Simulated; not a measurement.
# LaSe, a composed functional: a self-consistent calculation at fixed positions

Program: an electronic-structure code (development build), plane waves with its own PAW datasets. The cell is a known structure type with other elements put in, at an estimated volume. It was generated, and needn't be a real material.

## Input

Lengths are in Å, energies in eV and positions fractional. Keys for the starting density, mixing and convergence are left out.

```yaml
crystal:
  lattice:
    - [0.0, 3.069852, 3.069852]
    - [3.069852, 0.0, 3.069852]
    - [3.069852, 3.069852, 0.0]
  atoms:
    - { symbol: La, position: [0.0, 0.0, 0.0] }
    - { symbol: Se, position: [0.5, 0.5, 0.5] }
kpoints:
  mp_grid: { grid: [3, 3, 3], shift: [0, 0, 0] }
magnetization:
  spin_polarized: false
scf:
  occupations: { method: fermi_dirac, width: 0.0668 }
hamiltonian:
  pseudopotentials: { kind: paw }
  xc: { exchange: pbe, correlation: pbe, exx: { coeff: 0.337 } }
basis:
  ecutwfc: 420
```

## Result

The hybrid ran on the mesh above. Its free energy and density were then corrected to a 5×5×5 mesh, by adding the change that a PBE run showed between the two meshes.

- Free energy: -11729.9041 eV per cell, -5864.9521 eV per atom (its zero depends on the PAW datasets)
- Valence electrons: 27
- k-points at the start of the run: 4
- Spin: not polarised

Electrons near each atom are the smooth valence density's integral over a sphere (radii in Å: La 1.40, Se 1.40). The spheres may overlap, only waves up to 11 Å⁻¹ are summed, and the values aren't ionic charges.

| Atom | Electrons |
|---|---|
| La 1 | 8.09 |
| Se 2 | 15.16 |

Long-wave Fourier components of the smooth valence density, as its integral over the cell times exp(-iG·r), in electrons:

| h k l | d, Å | Re | Im |
|---|---|---|---|
| 0 1 0 | 3.545 | -6.99 | 0.00 |
| 1 0 0 | 3.545 | -6.99 | 0.00 |
| 0 0 1 | 3.545 | -6.99 | 0.00 |
| 1 1 1 | 3.545 | -6.99 | 0.00 |
| 0 1 1 | 3.070 | 15.2 | 0.00 |
| 1 0 1 | 3.070 | 15.2 | 0.00 |
| 1 1 0 | 3.070 | 15.2 | 0.00 |
| 1 -1 0 | 2.171 | 10.3 | 0.00 |
| 0 1 -1 | 2.171 | 10.3 | 0.00 |
| 1 0 -1 | 2.171 | 10.3 | 0.00 |
| 1 1 2 | 2.171 | 10.3 | 0.00 |
| 1 2 1 | 2.171 | 10.3 | 0.00 |
| 2 1 1 | 2.171 | 10.3 | 0.00 |
| 1 -1 1 | 1.851 | -6.11 | 0.00 |

A later search on this cell and these settings reached a state 32 meV per atom lower, so the state above isn't the ground state.
